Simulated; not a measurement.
# RhAs, r2SCAN with spin-orbit coupling: a self-consistent calculation at fixed positions

Program: an electronic-structure code (development build), plane waves with its own PAW datasets. The cell is a known structure type with other elements put in, at an estimated volume. It was generated, and needn't be a real material.

## Input

Lengths are in Å, energies in eV and positions fractional. Keys for the starting density, mixing and convergence are left out.

```yaml
crystal:
  lattice:
    - [0.0, 2.589056, 2.589056]
    - [2.589056, 0.0, 2.589056]
    - [2.589056, 2.589056, 0.0]
  atoms:
    - { symbol: Rh, position: [0.0, 0.0, 0.0] }
    - { symbol: As, position: [0.5, 0.5, 0.5] }
kpoints:
  mp_grid: { grid: [6, 6, 6], shift: [0.0, 0.0, 0.0] }
magnetization:
  noncollinear: true
  spin_orbit: true
scf:
  occupations: { method: fermi_dirac, width: 0.101 }
hamiltonian:
  pseudopotentials: { kind: paw_fr }
  xc: r2scan
basis:
  ecutwfc: 500
```

## Result

- Free energy: -11270.1212 eV per cell, -5635.0606 eV per atom (its zero depends on the PAW datasets)
- Energy extrapolated to zero smearing: -11270.0887 eV per cell
- Valence electrons: 32
- k-points at the start of the run: 16
- Spin: spinor wavefunctions, with every site's spin moment under 0.01 μB

Electrons near each atom are the smooth valence density's integral over a sphere (radii in Å: Rh 1.40, As 1.40). The spheres may overlap, only waves up to 11 Å⁻¹ are summed, and the values aren't ionic charges.

| Atom | Electrons |
|---|---|
| Rh 1 | 16.29 |
| As 2 | 14.13 |

Long-wave Fourier components of the smooth valence density, as the integral over the cell of the density times exp(-iG·r), in electrons:

| h k l | d, Å | Re | Im |
|---|---|---|---|
| 0 0 1 | 2.990 | 0.71 | 0.00 |
| 0 1 0 | 2.990 | 0.71 | 0.00 |
| 1 0 0 | 2.990 | 0.71 | 0.00 |
| 1 1 1 | 2.990 | 0.71 | 0.00 |
| 0 1 1 | 2.589 | 18.3 | 0.00 |
| 1 0 1 | 2.589 | 18.3 | 0.00 |
| 1 1 0 | 2.589 | 18.3 | 0.00 |
| 0 1 -1 | 1.831 | 12.3 | 0.00 |
| 1 0 -1 | 1.831 | 12.3 | 0.00 |
| 1 1 2 | 1.831 | 12.3 | 0.00 |
| 1 2 1 | 1.831 | 12.3 | 0.00 |
| 1 -1 0 | 1.831 | 12.3 | 0.00 |
| 2 1 1 | 1.831 | 12.3 | 0.00 |
| 0 1 2 | 1.561 | -1.21 | 0.00 |

This state isn't known to be the ground state.
